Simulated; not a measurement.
# Nd4Rh8, a composed functional +U: a self-consistent calculation at fixed positions

Program: an electronic-structure code (development build), plane waves with its own PAW datasets. The cell matches entry 2310888 of the Crystallography Open Database, at 1.004 times its volume per atom.

## Input

Lengths are in Å, energies in eV and positions fractional. Keys for the starting density, mixing and convergence are left out.

```yaml
crystal:
  lattice:
    - [3.787303, 3.787303, 7.57460599]
    - [7.57460599, 3.787303, 3.787303]
    - [3.787303, 7.57460599, 3.787303]
  atoms:
    - { symbol: Nd, position: [0.0, 0.0, 0.0] }
    - { symbol: Nd, position: [0.5, 0.5, 0.5] }
    - { symbol: Nd, position: [0.125, 0.125, 0.125] }
    - { symbol: Nd, position: [0.625, 0.625, 0.625] }
    - { symbol: Rh, position: [0.3125, 0.3125, 0.3125] }
    - { symbol: Rh, position: [0.8125, 0.8125, 0.8125] }
    - { symbol: Rh, position: [0.0625, 0.5625, 0.0625] }
    - { symbol: Rh, position: [0.5625, 0.0625, 0.5625] }
    - { symbol: Rh, position: [0.0625, 0.5625, 0.5625] }
    - { symbol: Rh, position: [0.5625, 0.0625, 0.0625] }
    - { symbol: Rh, position: [0.0625, 0.0625, 0.5625] }
    - { symbol: Rh, position: [0.5625, 0.5625, 0.0625] }
  symmetry: { detect: false, time_reversal: true }
kpoints:
  mp_grid: { grid: [4, 4, 4], shift: [0.5, 0.5, 0.5] }
magnetization:
  spin_polarized: true
scf:
  occupations: { method: fermi_dirac, width: 0.0448 }
  lower_state_search: "off"
hamiltonian:
  pseudopotentials: { kind: paw }
  xc:
    exchange: { pbe: { weight: 1.0, kappa: 0.687, mu: 0.1701 } }
    correlation: { lda: 1.0 }
  hubbard:
    projectors: all-electron-ortho-atomic
    sites: [{ species: Nd, l: f, u_eff: 4.55 }]
basis:
  ecutwfc: 420
```

## Result

- Free energy: -80697.9251 eV per cell, -6724.8271 eV per atom (its zero depends on the PAW datasets)
- Energy extrapolated to zero smearing: -80697.9039 eV per cell
- Valence electrons: 192
- k-points at the start of the run: 32
- Spin: collinear
- Total spin moment of the cell: about 11.9 μB

Electrons near each atom are the smooth valence density's integral over a sphere (radii in Å: Nd 1.40, Rh 1.40). The spheres may overlap, only waves up to 11 Å⁻¹ are summed, and the values aren't ionic charges. The spin moments are the program's own, from other spheres that don't overlap.

| Atom | Electrons | Spin moment, μB |
|---|---|---|
| Nd 1 | 11.64 | 3.06 |
| Nd 2 | 11.64 | 3.06 |
| Nd 3 | 11.64 | 3.06 |
| Nd 4 | 11.64 | 3.06 |
| Rh 5 | 16.42 | -0.07 |
| Rh 6 | 16.42 | -0.07 |
| Rh 7 | 16.42 | -0.08 |
| Rh 8 | 16.42 | -0.08 |
| Rh 9 | 16.42 | -0.08 |
| Rh 10 | 16.42 | -0.08 |
| Rh 11 | 16.42 | -0.08 |
| Rh 12 | 16.42 | -0.08 |

Long-wave Fourier components of the smooth valence density, as the integral over the cell of the density times exp(-iG·r), in electrons:

| h k l | d, Å | Re | Im |
|---|---|---|---|
| 2 2 2 | 4.373 | -19.6 | -19.6 |
| 0 1 1 | 4.373 | -19.6 | 19.6 |
| 1 0 1 | 4.373 | -19.6 | 19.6 |
| 1 1 0 | 4.373 | -19.6 | 19.6 |
| 2 3 3 | 2.678 | 22.0 | 0.00 |
| 3 2 3 | 2.678 | 22.0 | 0.00 |
| 3 3 2 | 2.678 | 22.0 | 0.00 |
| 0 1 -1 | 2.678 | 22.0 | -0.01 |
| 1 0 -1 | 2.678 | 22.0 | 0.00 |
| 1 -1 0 | 2.678 | 22.0 | 0.00 |
| 3 3 4 | 2.284 | 31.4 | -31.4 |
| 3 4 3 | 2.284 | 31.4 | -31.4 |
| 4 3 3 | 2.284 | 31.4 | -31.4 |
| 1 2 3 | 2.284 | 31.4 | 31.4 |

This state isn't known to be the ground state. An open f shell has many self-consistent states, and a run often ends in a higher one.
